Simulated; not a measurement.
# BeTe, PBE: a self-consistent calculation at fixed positions

Program: an electronic-structure code (development build), plane waves with its own PAW datasets. The cell is a known structure type with other elements put in, at an estimated volume. It was generated, and needn't be a real material.

## Input

Lengths are in Å, energies in eV and positions fractional. Keys for the starting density, mixing and convergence are left out.

```yaml
crystal:
  lattice:
    - [0.0, 2.685129, 2.685129]
    - [2.685129, 0.0, 2.685129]
    - [2.685129, 2.685129, 0.0]
  atoms:
    - { symbol: Be, position: [0.0, 0.0, 0.0] }
    - { symbol: Te, position: [0.25, 0.25, 0.25] }
kpoints:
  mp_grid: { grid: [6, 6, 6], shift: [0.0, 0.0, 0.0] }
magnetization:
  spin_polarized: false
scf:
  occupations: { method: cold, width: 0.0177 }
  lower_state_search: "off"
hamiltonian:
  pseudopotentials: { kind: paw }
  xc: pbe
basis:
  ecutwfc: 420
```

## Result

- Free energy: -7073.2102 eV per cell, -3536.6051 eV per atom (its zero depends on the PAW datasets)
- Energy extrapolated to zero smearing: -7073.2102 eV per cell
- Valence electrons: 18
- k-points at the start of the run: 16
- Spin: not polarised

Electrons near each atom are the smooth valence density's integral over a sphere (radii in Å: Be 1.31, Te 1.40). The spheres may overlap, only waves up to 11 Å⁻¹ are summed, and the values aren't ionic charges.

| Atom | Electrons |
|---|---|
| Be 1 | 2.31 |
| Te 2 | 14.42 |

Long-wave Fourier components of the smooth valence density, as its integral over the cell times exp(-iG·r), in electrons:

| h k l | d, Å | Re | Im |
|---|---|---|---|
| 0 0 1 | 3.100 | 0.67 | -9.70 |
| 0 1 0 | 3.100 | 0.67 | -9.70 |
| 1 0 0 | 3.100 | 0.67 | -9.70 |
| 1 1 1 | 3.100 | 0.67 | 9.70 |
| 0 1 1 | 2.685 | -8.07 | 0.00 |
| 1 0 1 | 2.685 | -8.07 | 0.00 |
| 1 1 0 | 2.685 | -8.07 | 0.00 |
| 0 1 -1 | 1.899 | 5.56 | 0.00 |
| 1 0 -1 | 1.899 | 5.56 | 0.00 |
| 1 1 2 | 1.899 | 5.56 | 0.00 |
| 1 2 1 | 1.899 | 5.56 | 0.00 |
| 1 -1 0 | 1.899 | 5.56 | 0.00 |
| 2 1 1 | 1.899 | 5.56 | 0.00 |
| 0 1 2 | 1.619 | -0.10 | 4.30 |

This state isn't known to be the ground state.
